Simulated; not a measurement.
# Rh3BTm, PBE +U: a self-consistent calculation at fixed positions

Program: an electronic-structure code (development build), plane waves with its own PAW datasets. The cell matches entry 1511316 of the Crystallography Open Database, at 0.995 times its volume per atom.

## Input

Lengths are in Å, energies in eV and positions fractional. Keys for the starting density, mixing and convergence are left out.

```yaml
crystal:
  lattice:
    - [4.12257736, 0.0, 0.0]
    - [0.0, 4.12257736, 0.0]
    - [0.0, 0.0, 4.12257736]
  atoms:
    - { symbol: Rh, position: [0.0, 0.5, 0.5], spin: 1.0 }
    - { symbol: Rh, position: [0.5, 0.0, 0.5], spin: -1.0 }
    - { symbol: Rh, position: [0.5, 0.5, 0.0], spin: 1.0 }
    - { symbol: B, position: [0.5, 0.5, 0.5] }
    - { symbol: Tm, position: [0.0, 0.0, 0.0], spin: -2.0 }
kpoints:
  mp_grid: { grid: [5, 5, 5], shift: [0.5, 0.5, 0.5] }
magnetization:
  spin_polarized: true
scf:
  occupations: { method: fermi_dirac, width: 0.0254 }
hamiltonian:
  pseudopotentials: { kind: paw }
  xc: pbe
  hubbard:
    projectors: all-electron-ortho-atomic
    sites: [{ species: Tm, l: f, u: 3.32, j: 0.46 }]
basis:
  ecutwfc: 420
```

## Result

- Free energy: -32279.0671 eV per cell, -6455.8134 eV per atom (its zero depends on the PAW datasets)
- Energy extrapolated to zero smearing: -32279.0611 eV per cell
- Valence electrons: 77
- k-points at the start of the run: 63 (the crystal's symmetry wasn't imposed)
- Spin: collinear
- Total spin moment of the cell: about -1.9 μB

Electrons near each atom are the smooth valence density's integral over a sphere (radii in Å: Rh 1.40, B 1.15, Tm 1.40). The spheres may overlap, only waves up to 11 Å⁻¹ are summed, and the values aren't ionic charges. The spin moments are the program's own, from other spheres that don't overlap.

| Atom | Electrons | Spin moment, μB |
|---|---|---|
| Rh 1 | 16.58 | -0.02 |
| Rh 2 | 16.58 | -0.02 |
| Rh 3 | 16.58 | -0.02 |
| B 4 | 3.59 | 0.00 |
| Tm 5 | 20.92 | -1.87 |

Eigenvalues of the Hubbard occupation matrices (spin up; spin down):

- Tm 5 4f: 0.03 0.12 1.00 1.00 1.00 1.00 1.00; 1.00 1.00 1.00 1.00 1.00 1.00 1.00

Long-wave Fourier components of the smooth valence density, as its integral over the cell times exp(-iG·r), in electrons:

| h k l | d, Å | Re | Im |
|---|---|---|---|
| 0 0 1 | 4.123 | 3.14 | 0.00 |
| 0 1 0 | 4.123 | 3.14 | 0.00 |
| 1 0 0 | 4.123 | 3.14 | 0.00 |
| 0 1 1 | 2.915 | 6.18 | 0.00 |
| 0 1 -1 | 2.915 | 6.18 | 0.00 |
| 1 0 1 | 2.915 | 6.16 | 0.00 |
| 1 0 -1 | 2.915 | 6.18 | 0.00 |
| 1 1 0 | 2.915 | 6.18 | 0.00 |
| 1 -1 0 | 2.915 | 6.18 | 0.00 |
| 1 1 1 | 2.380 | 37.8 | 0.00 |
| 1 1 -1 | 2.380 | 37.8 | 0.00 |
| 1 -1 1 | 2.380 | 37.8 | 0.00 |
| 1 -1 -1 | 2.380 | 37.8 | 0.00 |
| 0 0 2 | 2.061 | 33.2 | 0.00 |

This state isn't known to be the ground state. An open f shell has many self-consistent states, and a run often ends in a higher one.
